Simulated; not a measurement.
# Th2Mg4, a composed functional: a self-consistent calculation at fixed positions

Program: an electronic-structure code (development build), plane waves with its own PAW datasets. The cell is disordered. It was generated, and needn't be a real material.

## Input

Lengths are in Å, energies in eV and positions fractional. Keys for the starting density, mixing and convergence are left out.

```yaml
crystal:
  lattice:
    - [4.975379, -0.238556, 0.977371]
    - [0.292737, 5.763771, 0.982055]
    - [-1.382369, 0.158147, 5.33383]
  atoms:
    - { symbol: Th, position: [0.275229, 0.594598, 0.130644] }
    - { symbol: Th, position: [0.470757, 0.194455, 0.777725] }
    - { symbol: Mg, position: [0.498408, 0.723959, 0.617394] }
    - { symbol: Mg, position: [0.773084, 0.875282, 0.217462] }
    - { symbol: Mg, position: [0.984294, 0.911658, 0.672564] }
    - { symbol: Mg, position: [0.946529, 0.469115, 0.585051] }
kpoints:
  mp_grid: { grid: [4, 3, 4], shift: [0.0, 0.0, 0.5] }
magnetization:
  spin_polarized: false
scf:
  occupations: { method: fermi_dirac }
  lower_state_search: "off"
hamiltonian:
  pseudopotentials: { kind: paw }
  xc: { exchange: { pbe: 0.37, rpw86: 0.63 }, correlation: pbesol }
basis:
  ecutwfc: 420
```

## Result

- Free energy: -34348.7529 eV per cell, -5724.7922 eV per atom (its zero depends on the PAW datasets)
- Energy extrapolated to zero smearing: -34348.6589 eV per cell
- Valence electrons: 64
- k-points at the start of the run: 24
- Spin: not polarised

Electrons near each atom are the smooth valence density's integral over a sphere (radii in Å: Th 1.40, Mg 1.40). The spheres may overlap, only waves up to 11 Å⁻¹ are summed, and the values aren't ionic charges.

| Atom | Electrons |
|---|---|
| Th 1 | 8.58 |
| Th 2 | 8.61 |
| Mg 3 | 9.30 |
| Mg 4 | 9.13 |
| Mg 5 | 9.18 |
| Mg 6 | 9.17 |

Long-wave Fourier components of the smooth valence density, as its integral over the cell times exp(-iG·r), in electrons:

| h k l | d, Å | Re | Im |
|---|---|---|---|
| 0 1 0 | 5.754 | -0.47 | 14.8 |
| 0 0 1 | 5.412 | -9.35 | 11.6 |
| 1 0 0 | 5.061 | 0.45 | 3.01 |
| 0 1 1 | 4.354 | 8.64 | -2.29 |
| 1 1 0 | 3.892 | -2.86 | 8.54 |
| 1 0 -1 | 3.829 | -8.22 | -4.39 |
| 1 -1 0 | 3.715 | 3.51 | 7.45 |
| 0 1 -1 | 3.629 | -1.49 | -4.62 |
| 1 0 1 | 3.577 | -2.53 | -4.80 |
| 1 -1 -1 | 3.333 | -8.04 | 2.15 |
| 1 1 1 | 3.269 | 9.79 | 13.2 |
| 1 1 -1 | 3.060 | -4.74 | 6.87 |
| 0 2 0 | 2.877 | 1.71 | 8.29 |
| 1 -1 1 | 2.849 | 10.3 | -2.65 |

This state isn't known to be the ground state.
